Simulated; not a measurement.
# Se2NdRb, PBE: a self-consistent calculation at fixed positions

Program: an electronic-structure code (development build), plane waves with its own PAW datasets. The cell is strained, with displaced atoms. It was generated, and needn't be a real material.

## Input

Lengths are in Å, energies in eV and positions fractional. Keys for the starting density, mixing and convergence are left out.

```yaml
crystal:
  lattice:
    - [2.206527, 3.719557, 0.00076]
    - [-2.11129, 3.664572, -0.043598]
    - [0.04921, -2.506515, 7.84518]
  atoms:
    - { symbol: Se, position: [0.255502, 0.237574, 0.705656] }
    - { symbol: Se, position: [0.784064, 0.739567, 0.28666] }
    - { symbol: Nd, position: [0.486087, 0.488676, 0.482827] }
    - { symbol: Rb, position: [0.009439, 0.982356, 0.996379] }
kpoints:
  mp_grid: { grid: [5, 5, 3], shift: [0.0, 0.0, 0.0] }
magnetization:
  spin_polarized: true
scf:
  occupations: { method: cold, width: 0.1421 }
hamiltonian:
  pseudopotentials: { kind: paw }
  xc: pbe
basis:
  ecutwfc: 420
```

## Result

- Free energy: -21543.2041 eV per cell, -5385.8010 eV per atom (its zero depends on the PAW datasets)
- Energy extrapolated to zero smearing: -21543.2041 eV per cell
- Valence electrons: 55
- k-points at the start of the run: 38
- Spin: collinear
- Total spin moment of the cell: about 3.0 μB

Electrons near each atom are the smooth valence density's integral over a sphere (radii in Å: Se 1.40, Nd 1.40, Rb 1.40). The spheres may overlap, only waves up to 11 Å⁻¹ are summed, and the values aren't ionic charges. The spin moments are the program's own, from other spheres that don't overlap.

| Atom | Electrons | Spin moment, μB |
|---|---|---|
| Se 1 | 15.07 | -0.07 |
| Se 2 | 15.13 | -0.06 |
| Nd 3 | 11.46 | 3.08 |
| Rb 4 | 7.48 | 0.00 |

Long-wave Fourier components of the smooth valence density, as its integral over the cell times exp(-iG·r), in electrons:

| h k l | d, Å | Re | Im |
|---|---|---|---|
| 0 0 1 | 7.829 | -11.9 | -1.28 |
| 0 0 2 | 3.915 | -8.31 | 1.01 |
| 1 0 0 | 3.728 | -0.68 | -1.31 |
| 1 1 -1 | 3.653 | 1.03 | -0.58 |
| 0 1 0 | 3.627 | -2.69 | 0.03 |
| 1 0 -1 | 3.576 | -10.7 | 2.98 |
| 0 1 -1 | 3.540 | -10.5 | -0.96 |
| 1 1 0 | 3.509 | -11.2 | 2.76 |
| 1 0 1 | 3.189 | 32.8 | -0.95 |
| 1 1 -2 | 3.142 | 31.9 | -2.45 |
| 0 1 1 | 3.088 | 32.4 | 3.85 |
| 0 1 -2 | 2.933 | 8.11 | 1.43 |
| 1 0 -2 | 2.922 | 6.34 | -1.13 |
| 1 1 1 | 2.885 | 5.25 | -1.58 |

This state isn't known to be the ground state. An open f shell has many self-consistent states, and a run often ends in a higher one.
